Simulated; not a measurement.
# Fe2O4, r2SCAN +U: a self-consistent calculation at fixed positions

Program: an electronic-structure code (development build), plane waves with its own PAW datasets. The cell is a known structure type with other elements put in, at an estimated volume. It was generated, and needn't be a real material.

## Input

Lengths are in Å, energies in eV and positions fractional. Keys for the starting density, mixing and convergence are left out.

```yaml
crystal:
  lattice:
    - [4.48997074, 0.0, 0.0]
    - [0.0, 4.48997074, 0.0]
    - [0.0, 0.0, 2.9514898]
  atoms:
    - { symbol: Fe, position: [0.0, 0.0, 0.0], spin: 4.0 }
    - { symbol: Fe, position: [0.5, 0.5, 0.5], spin: -4.0 }
    - { symbol: O, position: [0.304, 0.304, 0.0] }
    - { symbol: O, position: [0.696, 0.696, 0.0] }
    - { symbol: O, position: [0.804, 0.196, 0.5] }
    - { symbol: O, position: [0.196, 0.804, 0.5] }
kpoints:
  mp_grid: { grid: [4, 4, 6], shift: [0.0, 0.0, 0.0] }
magnetization:
  spin_polarized: true
scf:
  occupations: { method: fermi_dirac, width: 0.0163 }
hamiltonian:
  pseudopotentials: { kind: paw }
  xc: r2scan
  hubbard:
    projectors: all-electron-ortho-atomic
    sites: [{ species: Fe, l: d, u_eff: 2.73 }]
basis:
  ecutwfc: 500
```

## Result

- Free energy: -11240.7427 eV per cell, -1873.4571 eV per atom (its zero depends on the PAW datasets)
- Energy extrapolated to zero smearing: -11240.7420 eV per cell
- Valence electrons: 56
- k-points at the start of the run: 28
- Spin: collinear
- Total spin moment of the cell: about -8.0 μB

Electrons near each atom are the smooth valence density's integral over a sphere (radii in Å: Fe 1.40, O 0.95). The spheres may overlap, only waves up to 11 Å⁻¹ are summed, and the values aren't ionic charges. The spin moments are the program's own, from other spheres that don't overlap.

| Atom | Electrons | Spin moment, μB |
|---|---|---|
| Fe 1 | 16.35 | -3.58 |
| Fe 2 | 16.35 | -3.58 |
| O 3 | 5.71 | -0.05 |
| O 4 | 5.71 | -0.05 |
| O 5 | 5.71 | -0.05 |
| O 6 | 5.71 | -0.05 |

Long-wave Fourier components of the smooth valence density, as its integral over the cell times exp(-iG·r), in electrons:

| h k l | d, Å | Re | Im |
|---|---|---|---|
| 1 1 0 | 3.175 | 24.7 | 0.00 |
| 1 -1 0 | 3.175 | 24.7 | 0.00 |
| 0 1 1 | 2.466 | 14.5 | 0.00 |
| 0 1 -1 | 2.466 | 14.5 | 0.00 |
| 1 0 1 | 2.466 | 14.5 | 0.00 |
| 1 0 -1 | 2.466 | 14.5 | 0.00 |
| 0 2 0 | 2.245 | 7.59 | 0.00 |
| 2 0 0 | 2.245 | 7.59 | 0.00 |
| 1 1 1 | 2.162 | -11.9 | 0.00 |
| 1 1 -1 | 2.162 | -11.9 | 0.00 |
| 1 -1 1 | 2.162 | 11.9 | 0.00 |
| 1 -1 -1 | 2.162 | 11.9 | 0.00 |
| 1 2 0 | 2.008 | 7.22 | 0.00 |
| 1 -2 0 | 2.008 | -7.22 | 0.00 |

This state isn't known to be the ground state.
